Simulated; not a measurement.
# PbRb2Cl6, r2SCAN: a self-consistent calculation at fixed positions

Program: an electronic-structure code (development build), plane waves with its own PAW datasets. The cell is a slab in vacuum. It was generated, and needn't be a real material.

## Input

Lengths are in Å, energies in eV and positions fractional. Keys for the starting density, mixing and convergence are left out.

```yaml
crystal:
  lattice:
    - [7.193461, 0.0, 0.0]
    - [3.461648, 6.308423, 0.0]
    - [0.0, 0.0, 20.21182956]
  atoms:
    - { symbol: Pb, position: [0.15135, 0.167795, 0.49715417] }
    - { symbol: Rb, position: [0.482774, 0.48733, 0.5794542] }
    - { symbol: Rb, position: [0.828565, 0.82874, 0.42709347] }
    - { symbol: Cl, position: [0.481442, 0.987084, 0.57049513] }
    - { symbol: Cl, position: [0.318485, 0.346461, 0.4205458] }
    - { symbol: Cl, position: [0.829215, 0.331587, 0.42589762] }
    - { symbol: Cl, position: [0.981211, 0.995771, 0.5750226] }
    - { symbol: Cl, position: [0.986558, 0.496155, 0.57251875] }
    - { symbol: Cl, position: [0.321402, 0.848221, 0.4208942] }
kpoints:
  mp_grid: { grid: [3, 3, 1], shift: [0.0, 0.0, 0.0] }
magnetization:
  spin_polarized: false
scf:
  occupations: { method: fermi_dirac }
  lower_state_search: "off"
hamiltonian:
  pseudopotentials: { kind: paw }
  xc: r2scan
efield:
  axis: 3
  dipole_correction: true
basis:
  ecutwfc: 500
```

## Result

- Free energy: -24991.3631 eV per cell, -2776.8181 eV per atom (its zero depends on the PAW datasets)
- Energy extrapolated to zero smearing: -24991.3629 eV per cell
- Valence electrons: 74
- k-points at the start of the run: 5
- Spin: not polarised

Electrons near each atom are the smooth valence density's integral over a sphere (radii in Å: Pb 1.40, Rb 1.40, Cl 1.28). The spheres may overlap, only waves up to 11 Å⁻¹ are summed, and the values aren't ionic charges.

| Atom | Electrons |
|---|---|
| Pb 1 | 11.88 |
| Rb 2 | 7.43 |
| Rb 3 | 7.43 |
| Cl 4 | 6.18 |
| Cl 5 | 6.17 |
| Cl 6 | 6.20 |
| Cl 7 | 6.17 |
| Cl 8 | 6.18 |
| Cl 9 | 6.18 |

Long-wave Fourier components of the smooth valence density, as its integral over the cell times exp(-iG·r), in electrons:

| h k l | d, Å | Re | Im |
|---|---|---|---|
| 0 0 1 | 20.212 | -66.2 | -0.51 |
| 0 0 2 | 10.106 | 45.8 | 0.78 |
| 0 0 3 | 6.737 | -19.6 | -0.74 |
| 0 1 0 | 6.308 | 5.20 | -9.28 |
| 1 0 0 | 6.306 | 6.89 | -9.17 |
| 1 1 0 | 6.191 | -4.73 | -9.43 |
| 0 1 1 | 6.022 | -5.11 | 8.25 |
| 0 1 -1 | 6.022 | -5.48 | 10.0 |
| 1 0 1 | 6.020 | -7.08 | 7.92 |
| 1 0 -1 | 6.020 | -6.69 | 9.74 |
| 1 1 1 | 5.920 | 4.72 | 10.6 |
| 1 1 -1 | 5.920 | 5.00 | 8.14 |
| 0 1 2 | 5.351 | 5.17 | -7.31 |
| 0 1 -2 | 5.351 | 5.80 | -10.3 |

This state isn't known to be the ground state.
